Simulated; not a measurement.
# Ag4, r2SCAN: a self-consistent calculation at fixed positions

Program: an electronic-structure code (development build), plane waves with its own PAW datasets. The cell matches entry 1509194 of the Crystallography Open Database, at 0.976 times its volume per atom.

## Input

Lengths are in Å, energies in eV and positions fractional. Keys for the starting density, mixing and convergence are left out.

```yaml
crystal:
  lattice:
    - [2.86245588, 0.0, 0.0]
    - [-1.43122794, 2.47895701, 0.0]
    - [0.0, 0.0, 9.91773223]
  atoms:
    - { symbol: Ag, position: [0.3333, 0.6667, 0.25] }
    - { symbol: Ag, position: [0.6666, 0.3333, 0.75] }
    - { symbol: Ag, position: [0.0, 0.0, 0.0] }
    - { symbol: Ag, position: [0.0, 0.0, 0.5] }
kpoints:
  mp_grid: { grid: [7, 7, 2], shift: [0.0, 0.0, 0.0] }
magnetization:
  spin_polarized: false
scf:
  occupations: { method: fermi_dirac }
  lower_state_search: "off"
hamiltonian:
  pseudopotentials: { kind: paw }
  xc: r2scan
basis:
  ecutwfc: 500
```

## Result

- Free energy: -30415.7946 eV per cell, -7603.9486 eV per atom (its zero depends on the PAW datasets)
- Energy extrapolated to zero smearing: -30415.7777 eV per cell
- Valence electrons: 76
- k-points at the start of the run: 32
- Spin: not polarised

Electrons near each atom are the smooth valence density's integral over a sphere (radii in Å: Ag 1.40). The spheres may overlap, only waves up to 11 Å⁻¹ are summed, and the values aren't ionic charges.

| Atom | Electrons |
|---|---|
| Ag 1 | 18.10 |
| Ag 2 | 18.10 |
| Ag 3 | 18.10 |
| Ag 4 | 18.10 |

Long-wave Fourier components of the smooth valence density, as its integral over the cell times exp(-iG·r), in electrons:

| h k l | d, Å | Re | Im |
|---|---|---|---|
| 0 0 4 | 2.479 | 43.0 | 0.00 |
| 1 0 0 | 2.479 | 10.7 | 0.00 |
| 1 -1 0 | 2.479 | 10.7 | 0.00 |
| 0 1 0 | 2.479 | 10.7 | 0.00 |
| 1 0 1 | 2.405 | -18.0 | -0.01 |
| 1 0 -1 | 2.405 | 18.0 | 0.01 |
| 1 -1 1 | 2.405 | 18.0 | 0.01 |
| 1 -1 -1 | 2.405 | -18.0 | -0.01 |
| 0 1 1 | 2.405 | 18.1 | 0.00 |
| 0 1 -1 | 2.405 | -18.1 | 0.00 |
| 1 0 2 | 2.217 | 28.6 | 0.00 |
| 1 0 -2 | 2.217 | 28.6 | 0.00 |
| 1 -1 2 | 2.217 | 28.6 | 0.00 |
| 1 -1 -2 | 2.217 | 28.6 | 0.00 |

This state isn't known to be the ground state.
